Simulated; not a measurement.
# NbNiF6, r2SCAN with spin-orbit coupling: a self-consistent calculation at fixed positions

Program: an electronic-structure code (development build), plane waves with its own PAW datasets. The cell is a known structure type with other elements put in, at an estimated volume. It was generated, and needn't be a real material.

## Input

Lengths are in Å, energies in eV and positions fractional. Keys for the starting density, mixing and convergence are left out.

```yaml
crystal:
  lattice:
    - [0.0, 5.458252, 0.0]
    - [5.458252, 0.0, 0.0]
    - [2.729126, 2.729126, -4.163983]
  atoms:
    - { symbol: Nb, position: [0.0, 0.0, 0.0], spin: 1, spin_axis: [0.48068, 0.48068, -0.73341] }
    - { symbol: Ni, position: [0.5, 0.5, 0.0], spin: -2, spin_axis: [0.48068, 0.48068, -0.73341] }
    - { symbol: F, position: [0.244, 0.244, 0.0] }
    - { symbol: F, position: [0.244, 0.756, 0.0] }
    - { symbol: F, position: [0.756, 0.756, 0.0] }
    - { symbol: F, position: [0.756, 0.244, 0.0] }
    - { symbol: F, position: [0.216, 0.216, 0.568] }
    - { symbol: F, position: [0.784, 0.784, 0.432] }
kpoints:
  mp_grid: { grid: [4, 4, 4], shift: [0.0, 0.0, 0.0] }
magnetization:
  noncollinear: true
  spin_orbit: true
scf:
  occupations: { method: fermi_dirac, width: 0.0175 }
hamiltonian:
  pseudopotentials: { kind: paw_fr }
  xc: r2scan
basis:
  ecutwfc: 500
```

## Result

- Free energy: -15264.6081 eV per cell, -1908.0760 eV per atom (its zero depends on the PAW datasets)
- Energy extrapolated to zero smearing: -15264.6019 eV per cell
- Valence electrons: 73
- k-points at the start of the run: 24
- Spin: spinor wavefunctions
- Total spin moment of the cell: about (-0.5, -0.5, 0.7) μB

Electrons near each atom are the smooth valence density's integral over a sphere (radii in Å: Nb 1.40, Ni 1.38, F 0.96). The spheres may overlap, only waves up to 11 Å⁻¹ are summed, and the values aren't ionic charges. The spin moments are the program's own, under a smooth weight round each atom that overlaps its neighbours', so an atom can show some of a neighbour's spin and they needn't add up to the total.

| Atom | Electrons | Spin moment (x, y, z), μB |
|---|---|---|
| Nb 1 | 12.99 | 0.11, 0.11, -0.17 |
| Ni 2 | 17.50 | -0.60, -0.60, 0.91 |
| F 3 | 6.82 | -0.01, -0.01, 0.02 |
| F 4 | 6.82 | -0.01, -0.01, 0.02 |
| F 5 | 6.82 | -0.01, -0.01, 0.02 |
| F 6 | 6.82 | -0.01, -0.01, 0.02 |
| F 7 | 6.83 | 0.00, 0.00, 0.00 |
| F 8 | 6.83 | 0.00, 0.00, 0.00 |

Long-wave Fourier components of the smooth valence density, as its integral over the cell times exp(-iG·r), in electrons:

| h k l | d, Å | Re | Im |
|---|---|---|---|
| 0 1 0 | 4.565 | -2.81 | 0.00 |
| 0 1 1 | 4.565 | -2.81 | 0.00 |
| 1 0 0 | 4.565 | -2.81 | 0.00 |
| 1 0 1 | 4.565 | -2.81 | 0.00 |
| 0 0 1 | 4.164 | 37.3 | 0.00 |
| 1 1 1 | 3.860 | 35.2 | 0.00 |
| 1 -1 0 | 3.860 | 35.2 | 0.00 |
| 1 1 0 | 2.831 | 9.74 | 0.00 |
| 1 1 2 | 2.831 | 9.74 | 0.00 |
| 1 -1 1 | 2.831 | 9.74 | 0.00 |
| 1 -1 -1 | 2.831 | 9.74 | 0.00 |
| 0 2 1 | 2.729 | 8.59 | 0.00 |
| 2 0 1 | 2.729 | 8.59 | 0.00 |
| 0 1 2 | 2.474 | -12.0 | 0.00 |

This state isn't known to be the ground state.
